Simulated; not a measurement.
# Fe2Nb2O8, r2SCAN: a self-consistent calculation at fixed positions

Program: an electronic-structure code (development build), plane waves with its own PAW datasets. The cell is strained, with displaced atoms. It was generated, and needn't be a real material.

## Input

Lengths are in Å, energies in eV and positions fractional. Keys for the starting density, mixing and convergence are left out.

```yaml
crystal:
  lattice:
    - [0.033229, 3.648959, -0.059168]
    - [5.956456, -1.770252, 0.131427]
    - [1.824251, 0.115748, -6.253518]
  atoms:
    - { symbol: Fe, position: [0.232207, 0.386144, 0.208906] }
    - { symbol: Fe, position: [0.805404, 0.629979, 0.791178] }
    - { symbol: Nb, position: [0.115472, 0.21881, 0.768437] }
    - { symbol: Nb, position: [0.906394, 0.811559, 0.20488] }
    - { symbol: O, position: [0.235735, 0.524614, 0.864081] }
    - { symbol: O, position: [0.756514, 0.490881, 0.153554] }
    - { symbol: O, position: [0.355822, 0.724816, 0.203153] }
    - { symbol: O, position: [0.683018, 0.297311, 0.793404] }
    - { symbol: O, position: [0.053062, 0.13517, 0.129679] }
    - { symbol: O, position: [0.904848, 0.873206, 0.8681] }
    - { symbol: O, position: [0.112438, 0.267239, 0.488046] }
    - { symbol: O, position: [0.865398, 0.743315, 0.488225] }
kpoints:
  mp_grid: { grid: [5, 3, 3], shift: [0.0, 0.5, 0.0] }
magnetization:
  spin_polarized: false
scf:
  occupations: { method: fermi_dirac }
  lower_state_search: "off"
hamiltonian:
  pseudopotentials: { kind: paw }
  xc: r2scan
basis:
  ecutwfc: 500
```

## Result

- Free energy: -22649.8510 eV per cell, -1887.4876 eV per atom (its zero depends on the PAW datasets)
- Energy extrapolated to zero smearing: -22649.7253 eV per cell
- Valence electrons: 106
- k-points at the start of the run: 23
- Spin: not polarised

Electrons near each atom are the smooth valence density's integral over a sphere (radii in Å: Fe 1.40, Nb 1.40, O 0.95). The spheres may overlap, only waves up to 11 Å⁻¹ are summed, and the values aren't ionic charges.

| Atom | Electrons |
|---|---|
| Fe 1 | 17.16 |
| Fe 2 | 17.05 |
| Nb 3 | 12.49 |
| Nb 4 | 12.74 |
| O 5 | 5.76 |
| O 6 | 5.78 |
| O 7 | 5.93 |
| O 8 | 5.96 |
| O 9 | 5.92 |
| O 10 | 5.93 |
| O 11 | 5.85 |
| O 12 | 5.80 |

Long-wave Fourier components of the smooth valence density, as its integral over the cell times exp(-iG·r), in electrons:

| h k l | d, Å | Re | Im |
|---|---|---|---|
| 0 0 1 | 6.281 | 18.1 | -0.84 |
| 0 1 0 | 5.762 | -21.4 | 1.08 |
| 0 1 1 | 4.944 | -2.23 | 1.21 |
| 0 1 -1 | 3.779 | -6.46 | 2.28 |
| 1 0 0 | 3.486 | 28.8 | 0.82 |
| 1 -1 0 | 3.468 | 31.3 | 1.83 |
| 1 0 1 | 3.202 | -15.1 | 2.79 |
| 0 0 2 | 3.141 | -34.2 | -0.65 |
| 0 1 2 | 3.125 | 7.95 | -0.76 |
| 1 -1 -1 | 3.101 | -10.3 | 2.20 |
| 1 -1 1 | 2.976 | 14.7 | -2.08 |
| 0 2 1 | 2.927 | 28.9 | -2.60 |
| 1 0 -1 | 2.914 | 17.7 | -2.04 |
| 0 2 0 | 2.881 | -18.3 | 2.82 |

This state isn't known to be the ground state.
